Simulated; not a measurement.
# AuC2N2Se2, a composed functional: a self-consistent calculation at fixed positions

Program: an electronic-structure code (development build), plane waves with its own PAW datasets. The cell is a known structure type with other elements put in, at an estimated volume, with no exact symmetry. It was generated, and needn't be a real material.

## Input

Lengths are in Å, energies in eV and positions fractional. Keys for the starting density, mixing and convergence are left out.

```yaml
crystal:
  lattice:
    - [4.03333313, -0.04668865, -0.04606807]
    - [1.64844471, 5.38078444, -0.05006675]
    - [0.45377895, 1.10934324, 6.19040317]
  atoms:
    - { symbol: Au, position: [0.002685, 0.01137, 0.014298] }
    - { symbol: C, position: [0.212397, 0.528849, 0.776665] }
    - { symbol: C, position: [0.751937, 0.481729, 0.216205] }
    - { symbol: "N", position: [0.93737, 0.275076, 0.138951] }
    - { symbol: "N", position: [0.147867, 0.720047, 0.858819] }
    - { symbol: Se, position: [0.328611, 0.232801, 0.723045] }
    - { symbol: Se, position: [0.653148, 0.819771, 0.278661] }
kpoints:
  mp_grid: { grid: [5, 4, 3], shift: [0.5, 0.0, 0.0] }
magnetization:
  spin_polarized: false
scf:
  occupations: { method: fermi_dirac }
  lower_state_search: "off"
hamiltonian:
  pseudopotentials: { kind: paw }
  xc: { exchange: r2scan, correlation: pbesol }
basis:
  ecutwfc: 500
```

## Result

- Free energy: -25415.4647 eV per cell, -3630.7807 eV per atom (its zero depends on the PAW datasets)
- Energy extrapolated to zero smearing: -25415.4173 eV per cell
- Valence electrons: 69
- k-points at the start of the run: 31
- Spin: not polarised

Electrons near each atom are the smooth valence density's integral over a sphere (radii in Å: Au 1.40, C 1.06, N 1.02, Se 1.40). The spheres may overlap, only waves up to 11 Å⁻¹ are summed, and the values aren't ionic charges.

| Atom | Electrons |
|---|---|
| Au 1 | 18.57 |
| C 2 | 4.65 |
| C 3 | 3.96 |
| N 4 | 5.33 |
| N 5 | 5.30 |
| Se 6 | 15.51 |
| Se 7 | 15.14 |

Long-wave Fourier components of the smooth valence density, as its integral over the cell times exp(-iG·r), in electrons:

| h k l | d, Å | Re | Im |
|---|---|---|---|
| 0 0 1 | 6.202 | 18.7 | -1.37 |
| 0 1 0 | 5.320 | 15.3 | -2.19 |
| 0 1 1 | 4.430 | 28.9 | -6.53 |
| 1 0 0 | 3.870 | 7.61 | -2.61 |
| 0 1 -1 | 3.734 | -5.65 | 4.21 |
| 1 1 0 | 3.645 | -6.13 | 0.49 |
| 1 1 1 | 3.330 | 2.62 | -1.75 |
| 1 0 1 | 3.296 | 45.0 | -1.40 |
| 1 0 -1 | 3.271 | -8.93 | -0.61 |
| 0 0 2 | 3.101 | -14.4 | -2.10 |
| 1 1 -1 | 2.984 | 31.6 | -2.32 |
| 0 1 2 | 2.904 | -3.59 | -0.88 |
| 1 -1 0 | 2.785 | 19.0 | 4.86 |
| 0 2 0 | 2.660 | -8.12 | 3.69 |

This state isn't known to be the ground state.
